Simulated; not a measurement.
# IF4, a composed functional: a self-consistent calculation at fixed positions

Program: an electronic-structure code (development build), plane waves with its own PAW datasets. The system is an isolated atom, molecule or cluster in a periodic box.

## Input

Lengths are in Å, energies in eV and positions fractional. Keys for the starting density, mixing and convergence are left out.

```yaml
crystal:
  lattice:
    - [13.025115, 0.0, 0.0]
    - [0.0, 13.436812, 0.0]
    - [0.0, 0.0, 12.955825]
  atoms:
    - { symbol: I, position: [0.49330541, 0.513821298, 0.480512863] }
    - { symbol: F, position: [0.548482156, 0.570342011, 0.601394796] }
    - { symbol: F, position: [0.603515254, 0.486783613, 0.398605204] }
    - { symbol: F, position: [0.396484746, 0.615663361, 0.416337324] }
    - { symbol: F, position: [0.423320314, 0.384336639, 0.507888124] }
kpoints:
  mp_grid: { grid: [1, 1, 1], shift: [0, 0, 0] }
magnetization:
  spin_polarized: false
scf:
  occupations: { method: fermi_dirac }
hamiltonian:
  pseudopotentials: { kind: paw }
  xc:
    exchange: pbe
    correlation: pbe
    exx: { coeff: 0.159, omega: 0.208 }
total_charge: 1
basis:
  ecutwfc: 420
```

## Result

- Free energy: -10733.9636 eV per cell, -2146.7927 eV per atom (its zero depends on the PAW datasets)
- Valence electrons: 44
- k-points at the start of the run: 1
- Spin: not polarised

Electrons near each atom are the smooth valence density's integral over a sphere (radii in Å: I 1.40, F 0.96). The spheres may overlap, only waves up to 11 Å⁻¹ are summed, and the values aren't ionic charges.

| Atom | Electrons |
|---|---|
| I 1 | 15.29 |
| F 2 | 6.66 |
| F 3 | 6.70 |
| F 4 | 6.58 |
| F 5 | 6.60 |

Long-wave Fourier components of the smooth valence density, as its integral over the cell times exp(-iG·r), in electrons:

| h k l | d, Å | Re | Im |
|---|---|---|---|
| 0 1 0 | 13.437 | -38.9 | 3.73 |
| 1 0 0 | 13.025 | -39.1 | -1.87 |
| 0 0 1 | 12.956 | -39.3 | -5.02 |
| 1 1 0 | 9.352 | 34.9 | -3.05 |
| 1 -1 0 | 9.352 | 34.6 | 3.40 |
| 0 1 1 | 9.327 | 35.3 | 1.93 |
| 0 1 -1 | 9.327 | 34.1 | -7.07 |
| 1 0 1 | 9.186 | 34.3 | 6.07 |
| 1 0 -1 | 9.186 | 35.9 | -1.14 |
| 1 1 1 | 7.583 | -31.2 | -4.15 |
| 1 1 -1 | 7.583 | -31.0 | 6.80 |
| 1 -1 1 | 7.583 | -30.8 | -4.17 |
| 1 -1 -1 | 7.583 | -31.7 | -2.04 |
| 0 2 0 | 6.718 | 26.2 | -6.50 |

This state isn't known to be the ground state.
